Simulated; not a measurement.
# SAg2Cu2, a composed functional: a self-consistent calculation at fixed positions

Program: an electronic-structure code (development build), plane waves with its own PAW datasets. The cell is a crystal's, with a point defect. It was generated, and needn't be a real material.

## Input

Lengths are in Å, energies in eV and positions fractional. Keys for the starting density, mixing and convergence are left out.

```yaml
crystal:
  lattice:
    - [2.065065, 3.386429, 0.003578]
    - [2.042719, -3.372806, 0.002214]
    - [-0.0114, -0.001636, -8.080437]
  atoms:
    - { symbol: S, position: [0.221542, 0.843989, 0.24432] }
    - { symbol: Ag, position: [0.027633, 0.997233, 0.994713] }
    - { symbol: Ag, position: [0.985266, 0.999803, 0.511395] }
    - { symbol: Cu, position: [0.40898, 0.527588, 0.75605] }
    - { symbol: Cu, position: [0.520146, 0.437052, 0.252882] }
kpoints:
  mp_grid: { grid: [5, 5, 3], shift: [0.5, 0.5, 0.0] }
magnetization:
  spin_polarized: false
scf:
  occupations: { method: fermi_dirac }
  lower_state_search: "off"
hamiltonian:
  pseudopotentials: { kind: paw }
  xc: { exchange: rpbe, correlation: none }
basis:
  ecutwfc: 420
```

## Result

- Free energy: -29133.1116 eV per cell, -5826.6223 eV per atom (its zero depends on the PAW datasets)
- Energy extrapolated to zero smearing: -29133.0963 eV per cell
- Valence electrons: 82
- k-points at the start of the run: 38
- Spin: not polarised

Electrons near each atom are the smooth valence density's integral over a sphere (radii in Å: S 1.32, Ag 1.40, Cu 1.40). The spheres may overlap, only waves up to 11 Å⁻¹ are summed, and the values aren't ionic charges.

| Atom | Electrons |
|---|---|
| S 1 | 5.61 |
| Ag 2 | 17.98 |
| Ag 3 | 17.90 |
| Cu 4 | 18.04 |
| Cu 5 | 18.66 |

Long-wave Fourier components of the smooth valence density, as its integral over the cell times exp(-iG·r), in electrons:

| h k l | d, Å | Re | Im |
|---|---|---|---|
| 0 0 1 | 8.080 | 0.58 | -3.44 |
| 0 0 2 | 4.040 | -6.52 | 0.40 |
| 1 0 0 | 3.521 | -0.17 | -10.9 |
| 0 1 0 | 3.500 | 0.14 | -0.37 |
| 1 -1 0 | 3.380 | 49.2 | -0.82 |
| 1 0 -1 | 3.231 | -7.41 | -7.12 |
| 1 0 1 | 3.224 | 6.77 | -0.81 |
| 0 1 -1 | 3.214 | 5.69 | 1.68 |
| 0 1 1 | 3.209 | -6.17 | -0.67 |
| 1 -1 -1 | 3.118 | 19.3 | -4.63 |
| 1 -1 1 | 3.117 | -19.4 | -1.77 |
| 0 0 3 | 2.693 | -0.84 | 5.77 |
| 1 0 -2 | 2.658 | 46.7 | 9.04 |
| 1 0 2 | 2.651 | 47.9 | 4.47 |

This state isn't known to be the ground state.
